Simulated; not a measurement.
# EuCo2Al9, BLYP +U: a self-consistent calculation at fixed positions

Program: an electronic-structure code (development build), plane waves with its own PAW datasets. The cell matches entry 8101513 of the Crystallography Open Database, at 0.994 times its volume per atom.

## Input

Lengths are in Å, energies in eV and positions fractional. Keys for the starting density, mixing and convergence are left out.

```yaml
crystal:
  lattice:
    - [7.848326, 0.0, 0.0]
    - [-3.924163, 6.79685, 0.0]
    - [0.0, 0.0, 3.889736]
  atoms:
    - { symbol: Eu, position: [0.0, 0.0, 0.0] }
    - { symbol: Co, position: [0.3333, 0.6667, 0.0] }
    - { symbol: Co, position: [0.6666, 0.3333, 0.0] }
    - { symbol: Al, position: [0.5, 0.0, 0.0] }
    - { symbol: Al, position: [0.5, 0.5, 0.0] }
    - { symbol: Al, position: [0.0, 0.5, 0.0] }
    - { symbol: Al, position: [0.21273, 0.42546, 0.5] }
    - { symbol: Al, position: [0.78727, 0.21273, 0.5] }
    - { symbol: Al, position: [0.57454, 0.78727, 0.5] }
    - { symbol: Al, position: [0.78727, 0.57454, 0.5] }
    - { symbol: Al, position: [0.21273, 0.78727, 0.5] }
    - { symbol: Al, position: [0.42546, 0.21273, 0.5] }
kpoints:
  mp_grid: { grid: [3, 3, 5], shift: [0.0, 0.0, 0.0] }
magnetization:
  spin_polarized: false
scf:
  occupations: { method: gaussian, width: 0.2415 }
hamiltonian:
  pseudopotentials: { kind: paw }
  xc: blyp
  hubbard:
    projectors: all-electron-ortho-atomic
    sites:
      - { species: Co, l: d, u_eff: 6.62 }
      - { species: Eu, l: f, u_eff: 5.78 }
basis:
  ecutwfc: 420
```

## Result

- Free energy: -23908.8363 eV per cell, -1992.4030 eV per atom (its zero depends on the PAW datasets)
- Energy extrapolated to zero smearing: -23908.7551 eV per cell
- Valence electrons: 78
- k-points at the start of the run: 23 (the crystal's symmetry wasn't imposed)
- Spin: not polarised

Electrons near each atom are the smooth valence density's integral over a sphere (radii in Å: Eu 1.40, Co 1.39, Al 1.40). The spheres may overlap, only waves up to 11 Å⁻¹ are summed, and the values aren't ionic charges.

| Atom | Electrons |
|---|---|
| Eu 1 | 14.61 |
| Co 2 | 17.44 |
| Co 3 | 17.44 |
| Al 4 | 2.42 |
| Al 5 | 2.42 |
| Al 6 | 2.41 |
| Al 7 | 2.22 |
| Al 8 | 2.22 |
| Al 9 | 2.21 |
| Al 10 | 2.22 |
| Al 11 | 2.22 |
| Al 12 | 2.21 |

Eigenvalues of the Hubbard occupation matrices (for one spin):

- Eu 1 4f: 0.00 0.00 0.00 0.22 1.00 1.00 1.00
- Co 2 3d: 0.80 0.80 0.84 0.85 0.90
- Co 3 3d: 0.80 0.80 0.84 0.85 0.90

Long-wave Fourier components of the smooth valence density, as its integral over the cell times exp(-iG·r), in electrons:

| h k l | d, Å | Re | Im |
|---|---|---|---|
| 0 1 0 | 6.797 | -5.43 | 0.00 |
| 1 0 0 | 6.797 | -5.44 | -0.01 |
| 1 -1 0 | 6.797 | -5.44 | -0.01 |
| 1 1 0 | 3.924 | 38.5 | 0.01 |
| 1 -2 0 | 3.924 | 38.5 | 0.01 |
| 2 -1 0 | 3.924 | 38.5 | 0.02 |
| 0 0 1 | 3.890 | 36.6 | 0.00 |
| 0 2 0 | 3.398 | -2.54 | 0.00 |
| 2 0 0 | 3.398 | -2.53 | -0.01 |
| 2 -2 0 | 3.398 | -2.53 | -0.01 |
| 0 1 1 | 3.376 | -3.29 | 0.00 |
| 0 1 -1 | 3.376 | -3.29 | 0.00 |
| 1 0 1 | 3.376 | -3.30 | 0.00 |
| 1 0 -1 | 3.376 | -3.30 | 0.00 |

This state isn't known to be the ground state.
